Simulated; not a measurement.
# Nb2S2C, PBE: a self-consistent calculation at fixed positions

Program: an electronic-structure code (development build), plane waves with its own PAW datasets. The cell is strained, with displaced atoms. It was generated, and needn't be a real material.

## Input

Lengths are in Å, energies in eV and positions fractional. Keys for the starting density, mixing and convergence are left out.

```yaml
crystal:
  lattice:
    - [1.631135, 2.833046, -0.037988]
    - [-1.482481, 2.747221, -0.035389]
    - [-0.056288, -1.969925, 9.024592]
  atoms:
    - { symbol: Nb, position: [0.350133, 0.399471, 0.113987] }
    - { symbol: Nb, position: [0.628762, 0.589366, 0.87286] }
    - { symbol: S, position: [0.202211, 0.242898, 0.683934] }
    - { symbol: S, position: [0.820362, 0.720694, 0.294821] }
    - { symbol: C, position: [0.946093, 0.009907, 0.981356] }
kpoints:
  mp_grid: { grid: [6, 7, 2], shift: [0.0, 0.5, 0.5] }
magnetization:
  spin_polarized: false
scf:
  occupations: { method: fermi_dirac }
  lower_state_search: "off"
hamiltonian:
  pseudopotentials: { kind: paw }
  xc: pbe
basis:
  ecutwfc: 420
```

## Result

- Free energy: -11162.7567 eV per cell, -2232.5513 eV per atom (its zero depends on the PAW datasets)
- Energy extrapolated to zero smearing: -11162.7393 eV per cell
- Valence electrons: 42
- k-points at the start of the run: 42
- Spin: not polarised

Electrons near each atom are the smooth valence density's integral over a sphere (radii in Å: Nb 1.40, S 1.32, C 1.06). The spheres may overlap, only waves up to 11 Å⁻¹ are summed, and the values aren't ionic charges.

| Atom | Electrons |
|---|---|
| Nb 1 | 11.93 |
| Nb 2 | 12.13 |
| S 3 | 5.39 |
| S 4 | 5.47 |
| C 5 | 4.36 |

Long-wave Fourier components of the smooth valence density, as its integral over the cell times exp(-iG·r), in electrons:

| h k l | d, Å | Re | Im |
|---|---|---|---|
| 0 0 1 | 8.998 | 17.3 | 0.91 |
| 0 0 2 | 4.499 | -2.11 | -0.01 |
| 0 0 3 | 2.999 | -2.02 | 0.66 |
| 1 1 -1 | 2.779 | -5.20 | -0.13 |
| 1 0 0 | 2.762 | -4.18 | 0.14 |
| 1 0 -1 | 2.731 | -1.46 | 1.13 |
| 1 1 0 | 2.715 | -0.89 | 0.54 |
| 0 1 0 | 2.640 | -7.85 | -0.50 |
| 0 1 -1 | 2.611 | -4.13 | -0.54 |
| 1 1 -2 | 2.599 | -5.55 | -0.47 |
| 1 0 1 | 2.559 | -6.32 | -0.31 |
| 1 0 -2 | 2.485 | 10.8 | -0.11 |
| 0 1 1 | 2.461 | -5.20 | -0.09 |
| 1 1 1 | 2.451 | 11.6 | 2.09 |

This state isn't known to be the ground state.
